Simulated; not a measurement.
# In4S4, BLYP: a self-consistent calculation at fixed positions

Program: an electronic-structure code (development build), plane waves with its own PAW datasets. The cell is a crystal's, with a point defect. It was generated, and needn't be a real material.

## Input

Lengths are in Å, energies in eV and positions fractional. Keys for the starting density, mixing and convergence are left out.

```yaml
crystal:
  lattice:
    - [1.868459, 3.247708, -0.005585]
    - [-1.87263, 3.250116, 0.004157]
    - [-0.042122, -0.003564, 16.23497]
  atoms:
    - { symbol: In, position: [0.343202, 0.324835, 0.171311] }
    - { symbol: In, position: [0.667527, 0.665005, 0.668392] }
    - { symbol: In, position: [0.331474, 0.330966, 0.330633] }
    - { symbol: S, position: [0.663414, 0.673753, 0.829291] }
    - { symbol: In, position: [0.334601, 0.332826, 0.599326] }
    - { symbol: S, position: [0.667471, 0.674307, 0.102506] }
    - { symbol: S, position: [0.317113, 0.342911, 0.904016] }
    - { symbol: S, position: [0.654909, 0.676709, 0.402701] }
kpoints:
  mp_grid: { grid: [6, 6, 2], shift: [0.5, 0.0, 0.0] }
magnetization:
  spin_polarized: false
scf:
  occupations: { method: fermi_dirac, width: 0.0243 }
  lower_state_search: "off"
hamiltonian:
  pseudopotentials: { kind: paw }
  xc: blyp
basis:
  ecutwfc: 420
```

## Result

- Free energy: -26077.7646 eV per cell, -3259.7206 eV per atom (its zero depends on the PAW datasets)
- Energy extrapolated to zero smearing: -26077.7597 eV per cell
- Valence electrons: 76
- k-points at the start of the run: 36
- Spin: not polarised

Electrons near each atom are the smooth valence density's integral over a sphere (radii in Å: In 1.40, S 1.32). The spheres may overlap, only waves up to 11 Å⁻¹ are summed, and the values aren't ionic charges.

| Atom | Electrons |
|---|---|
| In 1 | 11.73 |
| In 2 | 11.93 |
| In 3 | 11.70 |
| S 4 | 5.10 |
| In 5 | 11.88 |
| S 6 | 5.44 |
| S 7 | 5.02 |
| S 8 | 5.43 |

Long-wave Fourier components of the smooth valence density, as its integral over the cell times exp(-iG·r), in electrons:

| h k l | d, Å | Re | Im |
|---|---|---|---|
| 0 0 1 | 16.235 | -9.18 | -2.19 |
| 0 0 2 | 8.117 | -12.7 | -11.9 |
| 0 0 3 | 5.412 | 7.80 | 6.63 |
| 0 0 4 | 4.059 | -30.0 | 2.35 |
| 1 1 0 | 3.249 | -22.5 | 8.69 |
| 0 0 5 | 3.247 | 3.08 | 4.27 |
| 0 1 0 | 3.244 | -21.4 | -8.71 |
| 1 0 0 | 3.240 | -22.4 | -8.73 |
| 1 1 -1 | 3.186 | -8.53 | -2.37 |
| 1 1 1 | 3.186 | 15.0 | -0.17 |
| 0 1 1 | 3.184 | -8.51 | 1.78 |
| 1 0 -1 | 3.180 | 15.2 | -0.05 |
| 0 1 -1 | 3.178 | 15.4 | 1.05 |
| 1 0 1 | 3.175 | -8.05 | 2.90 |

This state isn't known to be the ground state.
